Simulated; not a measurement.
# CeSb, a composed functional: a self-consistent calculation at fixed positions

Program: an electronic-structure code (development build), plane waves with its own PAW datasets. The cell is a known structure type with other elements put in, at an estimated volume. It was generated, and needn't be a real material.

## Input

Lengths are in Å, energies in eV and positions fractional. Keys for the starting density, mixing and convergence are left out.

```yaml
crystal:
  lattice:
    - [0.0, 3.192997, 3.192997]
    - [3.192997, 0.0, 3.192997]
    - [3.192997, 3.192997, 0.0]
  atoms:
    - { symbol: Ce, position: [0.0, 0.0, 0.0] }
    - { symbol: Sb, position: [0.5, 0.5, 0.5] }
kpoints:
  mp_grid: { grid: [5, 5, 5], shift: [0.0, 0.0, 0.0] }
magnetization:
  spin_polarized: false
scf:
  occupations: { method: fermi_dirac }
  lower_state_search: "off"
hamiltonian:
  pseudopotentials: { kind: paw }
  xc: { exchange: b88, correlation: pbe }
basis:
  ecutwfc: 420
```

## Result

- Free energy: -13108.0706 eV per cell, -6554.0353 eV per atom (its zero depends on the PAW datasets)
- Energy extrapolated to zero smearing: -13107.9404 eV per cell
- Valence electrons: 27
- k-points at the start of the run: 10
- Spin: not polarised

Electrons near each atom are the smooth valence density's integral over a sphere (radii in Å: Ce 1.40, Sb 1.40). The spheres may overlap, only waves up to 11 Å⁻¹ are summed, and the values aren't ionic charges.

| Atom | Electrons |
|---|---|
| Ce 1 | 9.29 |
| Sb 2 | 13.28 |

Long-wave Fourier components of the smooth valence density, as its integral over the cell times exp(-iG·r), in electrons:

| h k l | d, Å | Re | Im |
|---|---|---|---|
| 0 0 1 | 3.687 | -4.32 | 0.00 |
| 0 1 0 | 3.687 | -4.32 | 0.00 |
| 1 0 0 | 3.687 | -4.32 | 0.00 |
| 1 1 1 | 3.687 | -4.32 | 0.00 |
| 0 1 1 | 3.193 | 14.4 | 0.00 |
| 1 0 1 | 3.193 | 14.4 | 0.00 |
| 1 1 0 | 3.193 | 14.4 | 0.00 |
| 0 1 -1 | 2.258 | 9.13 | 0.00 |
| 1 0 -1 | 2.258 | 9.13 | 0.00 |
| 1 1 2 | 2.258 | 9.13 | 0.00 |
| 1 2 1 | 2.258 | 9.13 | 0.00 |
| 1 -1 0 | 2.258 | 9.13 | 0.00 |
| 2 1 1 | 2.258 | 9.13 | 0.00 |
| 0 1 2 | 1.925 | -4.19 | 0.00 |

This state isn't known to be the ground state.
